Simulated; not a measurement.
# Te8Rh4, PBEsol: a self-consistent calculation at fixed positions

Program: an electronic-structure code (development build), plane waves with its own PAW datasets. The cell is a known structure type with other elements put in, then strained and with its atoms displaced. It was generated, and needn't be a real material.

## Input

Lengths are in Å, energies in eV and positions fractional. Keys for the starting density, mixing and convergence are left out.

```yaml
crystal:
  lattice:
    - [13.854123, -0.387942, 0.211328]
    - [-0.116774, 4.114952, 0.069096]
    - [0.086453, 0.093906, 5.359676]
  atoms:
    - { symbol: Te, position: [0.342825, 0.279154, 0.201566] }
    - { symbol: Te, position: [0.230476, 0.706948, 0.701912] }
    - { symbol: Te, position: [0.820328, 0.166713, 0.321471] }
    - { symbol: Te, position: [0.676509, 0.693141, 0.767437] }
    - { symbol: Rh, position: [0.136424, 0.306155, 0.918165] }
    - { symbol: Rh, position: [0.385326, 0.659919, 0.486446] }
    - { symbol: Rh, position: [0.636552, 0.265023, 0.533531] }
    - { symbol: Rh, position: [0.876434, 0.778539, 0.006827] }
    - { symbol: Te, position: [0.973441, 0.247504, 0.746425] }
    - { symbol: Te, position: [0.567916, 0.713489, 0.307727] }
    - { symbol: Te, position: [0.427, 0.228038, 0.730671] }
    - { symbol: Te, position: [0.056898, 0.807828, 0.279723] }
kpoints:
  mp_grid: { grid: [2, 5, 4], shift: [0.5, 0.0, 0.5] }
magnetization:
  spin_polarized: false
scf:
  occupations: { method: gaussian, width: 0.0197 }
  lower_state_search: "off"
hamiltonian:
  pseudopotentials: { kind: paw }
  xc: pbesol
basis:
  ecutwfc: 420
```

## Result

- Free energy: -80565.2001 eV per cell, -6713.7667 eV per atom (its zero depends on the PAW datasets)
- Energy extrapolated to zero smearing: -80565.1994 eV per cell
- Valence electrons: 196
- k-points at the start of the run: 20
- Spin: not polarised

Electrons near each atom are the smooth valence density's integral over a sphere (radii in Å: Te 1.40, Rh 1.40). The spheres may overlap, only waves up to 11 Å⁻¹ are summed, and the values aren't ionic charges.

| Atom | Electrons |
|---|---|
| Te 1 | 14.29 |
| Te 2 | 14.33 |
| Te 3 | 14.04 |
| Te 4 | 14.30 |
| Rh 5 | 16.38 |
| Rh 6 | 16.98 |
| Rh 7 | 16.68 |
| Rh 8 | 16.14 |
| Te 9 | 14.09 |
| Te 10 | 14.24 |
| Te 11 | 14.33 |
| Te 12 | 13.91 |

Long-wave Fourier components of the smooth valence density, as its integral over the cell times exp(-iG·r), in electrons:

| h k l | d, Å | Re | Im |
|---|---|---|---|
| 1 0 0 | 13.832 | -5.70 | -3.02 |
| 2 0 0 | 6.916 | 2.97 | 5.27 |
| 0 0 1 | 5.355 | -14.8 | 10.5 |
| 1 0 1 | 5.050 | 43.2 | -3.12 |
| 1 0 -1 | 4.940 | 27.7 | -5.20 |
| 3 0 0 | 4.611 | 16.8 | -2.59 |
| 2 0 1 | 4.303 | 10.3 | -2.07 |
| 2 0 -1 | 4.168 | -14.8 | 10.0 |
| 0 1 0 | 4.108 | -10.7 | -1.78 |
| 1 -1 0 | 4.001 | 18.9 | 13.2 |
| 1 1 0 | 3.878 | 10.4 | 10.4 |
| 2 -1 0 | 3.624 | -3.56 | 10.9 |
| 3 0 1 | 3.552 | -28.4 | 11.5 |
| 4 0 0 | 3.458 | -43.6 | 3.26 |

This state isn't known to be the ground state.
